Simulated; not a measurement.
# BiPbYIO4, HSE06: a self-consistent calculation at fixed positions

Program: an electronic-structure code (development build), plane waves with its own PAW datasets. The cell is a crystal's, with a point defect. It was generated, and needn't be a real material.

## Input

Lengths are in Å, energies in eV and positions fractional. Keys for the starting density, mixing and convergence are left out.

```yaml
crystal:
  lattice:
    - [3.798453, 0.013122, -0.020341]
    - [0.013122, 3.807984, -0.010867]
    - [-0.04985, -0.026631, 9.348359]
  atoms:
    - { symbol: Bi, position: [0.491625, 0.487118, 0.739236] }
    - { symbol: Pb, position: [0.512869, 0.501042, 0.258131] }
    - { symbol: "Y", position: [0.001704, 0.996044, 0.999676] }
    - { symbol: I, position: [0.004004, 0.006692, 0.501546] }
    - { symbol: O, position: [0.495172, 0.002165, 0.85152] }
    - { symbol: O, position: [0.017554, 0.503122, 0.854948] }
    - { symbol: O, position: [0.496044, 0.001495, 0.138161] }
    - { symbol: O, position: [0.01349, 0.498802, 0.138492] }
kpoints:
  mp_grid: { grid: [3, 3, 1], shift: [0, 0, 0] }
magnetization:
  spin_polarized: false
scf:
  occupations: { method: fermi_dirac }
hamiltonian:
  pseudopotentials: { kind: paw }
  xc: hse06
basis:
  ecutwfc: 420
```

## Result

The hybrid ran on the mesh above. Its free energy and density were then corrected to a 5×5×2 mesh, by adding the change that a PBE run showed between the two meshes.

- Free energy: -37951.3951 eV per cell, -4743.9244 eV per atom (its zero depends on the PAW datasets)
- Valence electrons: 81
- k-points at the start of the run: 5
- Spin: not polarised

Electrons near each atom are the smooth valence density's integral over a sphere (radii in Å: Bi 1.40, Pb 1.40, Y 1.40, I 1.40, O 0.95). The spheres may overlap, only waves up to 11 Å⁻¹ are summed, and the values aren't ionic charges.

| Atom | Electrons |
|---|---|
| Bi 1 | 12.85 |
| Pb 2 | 12.04 |
| Y 3 | 9.02 |
| I 4 | 15.12 |
| O 5 | 5.79 |
| O 6 | 5.78 |
| O 7 | 5.75 |
| O 8 | 5.74 |

Long-wave Fourier components of the smooth valence density, as its integral over the cell times exp(-iG·r), in electrons:

| h k l | d, Å | Re | Im |
|---|---|---|---|
| 0 0 1 | 9.348 | 7.04 | 1.40 |
| 0 0 2 | 4.674 | -4.80 | -0.93 |
| 0 1 0 | 3.808 | 0.02 | -1.11 |
| 1 0 0 | 3.798 | -0.01 | -1.41 |
| 0 1 -1 | 3.534 | -4.82 | 0.87 |
| 1 0 -1 | 3.532 | -5.30 | -0.15 |
| 0 1 1 | 3.520 | -3.41 | 0.42 |
| 1 0 1 | 3.506 | -2.69 | -1.00 |
| 0 0 3 | 3.116 | -18.7 | -1.34 |
| 1 0 -2 | 2.963 | 30.3 | -0.46 |
| 0 1 -2 | 2.960 | 30.2 | 0.19 |
| 0 1 2 | 2.944 | 29.6 | 0.35 |
| 1 0 2 | 2.932 | 30.1 | -0.08 |
| 1 1 0 | 2.698 | 10.4 | 0.52 |

This state isn't known to be the ground state.
